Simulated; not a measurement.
# Sb8Si6, PBE: a self-consistent calculation at fixed positions

Program: an electronic-structure code (development build), plane waves with its own PAW datasets. The cell is a known structure type with other elements put in, then strained and with its atoms displaced. It was generated, and needn't be a real material.

## Input

Lengths are in Å, energies in eV and positions fractional. Keys for the starting density, mixing and convergence are left out.

```yaml
crystal:
  lattice:
    - [-4.258694, 4.244593, 4.241732]
    - [4.267356, -4.25527, 4.261071]
    - [4.250537, 4.247113, -4.252409]
  atoms:
    - { symbol: Sb, position: [0.146396, 0.162407, 0.14396] }
    - { symbol: Sb, position: [0.822317, 0.504316, 0.994701] }
    - { symbol: Sb, position: [0.487052, 0.95596, 0.316231] }
    - { symbol: Sb, position: [0.968837, 0.813923, 0.4937] }
    - { symbol: Sb, position: [0.325972, 0.489219, 0.98922] }
    - { symbol: Sb, position: [0.671415, 0.655099, 0.653556] }
    - { symbol: Sb, position: [0.02499, 0.356316, 0.513044] }
    - { symbol: Sb, position: [0.505283, 0.971043, 0.826388] }
    - { symbol: Si, position: [0.261454, 0.630442, 0.403297] }
    - { symbol: Si, position: [0.384694, 0.255926, 0.630172] }
    - { symbol: Si, position: [0.760535, 0.850404, 0.097801] }
    - { symbol: Si, position: [0.113252, 0.743189, 0.88558] }
    - { symbol: Si, position: [0.634952, 0.343081, 0.248532] }
    - { symbol: Si, position: [0.887987, 0.128312, 0.747833] }
kpoints:
  mp_grid: { grid: [3, 3, 3], shift: [0.0, 0.5, 0.5] }
magnetization:
  spin_polarized: false
scf:
  occupations: { method: fermi_dirac }
  lower_state_search: "off"
hamiltonian:
  pseudopotentials: { kind: paw }
  xc: pbe
basis:
  ecutwfc: 420
```

## Result

- Free energy: -55683.7355 eV per cell, -3977.4097 eV per atom (its zero depends on the PAW datasets)
- Energy extrapolated to zero smearing: -55683.6115 eV per cell
- Valence electrons: 144
- k-points at the start of the run: 14
- Spin: not polarised

Electrons near each atom are the smooth valence density's integral over a sphere (radii in Å: Sb 1.40, Si 1.40). The spheres may overlap, only waves up to 11 Å⁻¹ are summed, and the values aren't ionic charges.

| Atom | Electrons |
|---|---|
| Sb 1 | 13.07 |
| Sb 2 | 13.11 |
| Sb 3 | 13.04 |
| Sb 4 | 13.06 |
| Sb 5 | 13.08 |
| Sb 6 | 13.15 |
| Sb 7 | 13.09 |
| Sb 8 | 13.06 |
| Si 9 | 3.18 |
| Si 10 | 3.03 |
| Si 11 | 3.19 |
| Si 12 | 3.15 |
| Si 13 | 3.05 |
| Si 14 | 3.14 |

Long-wave Fourier components of the smooth valence density, as its integral over the cell times exp(-iG·r), in electrons:

| h k l | d, Å | Re | Im |
|---|---|---|---|
| 0 1 0 | 6.024 | -4.15 | 6.65 |
| 1 -1 0 | 6.019 | 2.58 | 4.63 |
| 0 1 -1 | 6.016 | 1.78 | -1.24 |
| 1 0 -1 | 6.012 | 0.50 | -1.37 |
| 0 0 1 | 6.008 | 1.54 | 2.64 |
| 1 0 0 | 6.001 | 1.38 | 1.32 |
| 1 -1 -1 | 4.259 | 1.07 | -0.92 |
| 1 1 -1 | 4.251 | 5.64 | -0.83 |
| 1 -1 1 | 4.246 | 0.55 | 0.77 |
| 1 -2 0 | 3.481 | -27.7 | -3.60 |
| 0 2 -1 | 3.478 | 24.0 | -15.2 |
| 1 -2 1 | 3.475 | 23.5 | 14.8 |
| 0 1 1 | 3.473 | -19.1 | -18.1 |
| 2 -1 -1 | 3.473 | 24.4 | -15.2 |

This state isn't known to be the ground state.
